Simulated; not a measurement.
# O6CoPbSr2, a composed functional: a self-consistent calculation at fixed positions

Program: an electronic-structure code (development build), plane waves with its own PAW datasets. The cell is a known structure type with other elements put in, at an estimated volume. It was generated, and needn't be a real material.

## Input

Lengths are in Å, energies in eV and positions fractional. Keys for the starting density, mixing and convergence are left out.

```yaml
crystal:
  lattice:
    - [0.0, 5.836521, 0.0]
    - [5.836521, 0.0, 0.0]
    - [2.91826, 2.91826, -4.171207]
  atoms:
    - { symbol: O, position: [0.2282, 0.2897, 0.0] }
    - { symbol: O, position: [0.2897, 0.7718, 0.0] }
    - { symbol: O, position: [0.7718, 0.7103, 0.0] }
    - { symbol: O, position: [0.7103, 0.2282, 0.0] }
    - { symbol: Co, position: [0.0, 0.0, 0.0] }
    - { symbol: Pb, position: [0.5, 0.5, 0.0] }
    - { symbol: Sr, position: [0.75, 0.25, 0.5] }
    - { symbol: Sr, position: [0.25, 0.75, 0.5] }
    - { symbol: O, position: [0.2575, 0.2575, 0.485] }
    - { symbol: O, position: [0.7425, 0.7425, 0.515] }
kpoints:
  mp_grid: { grid: [4, 4, 4], shift: [0.0, 0.0, 0.0] }
magnetization:
  spin_polarized: false
scf:
  occupations: { method: fermi_dirac }
  lower_state_search: "off"
hamiltonian:
  pseudopotentials: { kind: paw }
  xc: { exchange: r2scan, correlation: pbe }
basis:
  ecutwfc: 500
```

## Result

- Free energy: -27571.1734 eV per cell, -2757.1173 eV per atom (its zero depends on the PAW datasets)
- Energy extrapolated to zero smearing: -27571.0448 eV per cell
- Valence electrons: 87
- k-points at the start of the run: 14
- Spin: not polarised

Electrons near each atom are the smooth valence density's integral over a sphere (radii in Å: O 0.95, Co 1.39, Pb 1.40, Sr 1.40). The spheres may overlap, only waves up to 11 Å⁻¹ are summed, and the values aren't ionic charges.

| Atom | Electrons |
|---|---|
| O 1 | 5.68 |
| O 2 | 5.68 |
| O 3 | 5.68 |
| O 4 | 5.68 |
| Co 5 | 16.15 |
| Pb 6 | 12.83 |
| Sr 7 | 7.94 |
| Sr 8 | 7.94 |
| O 9 | 5.66 |
| O 10 | 5.66 |

Long-wave Fourier components of the smooth valence density, as its integral over the cell times exp(-iG·r), in electrons:

| h k l | d, Å | Re | Im |
|---|---|---|---|
| 0 1 0 | 4.782 | 2.54 | 0.00 |
| 0 1 1 | 4.782 | 2.54 | 0.00 |
| 1 0 0 | 4.782 | 2.54 | 0.00 |
| 1 0 1 | 4.782 | 2.54 | 0.00 |
| 0 0 1 | 4.171 | 21.7 | 0.00 |
| 1 -1 0 | 4.127 | 20.8 | 0.00 |
| 1 1 1 | 4.127 | 20.8 | 0.00 |
| 1 1 0 | 2.934 | 18.9 | 0.00 |
| 1 -1 1 | 2.934 | 18.9 | 0.00 |
| 1 -1 -1 | 2.934 | 18.9 | 0.00 |
| 1 1 2 | 2.934 | 18.9 | 0.00 |
| 0 2 1 | 2.918 | 20.8 | 0.00 |
| 2 0 1 | 2.918 | 20.8 | 0.00 |
| 0 1 2 | 2.510 | 5.35 | 0.00 |

This state isn't known to be the ground state.
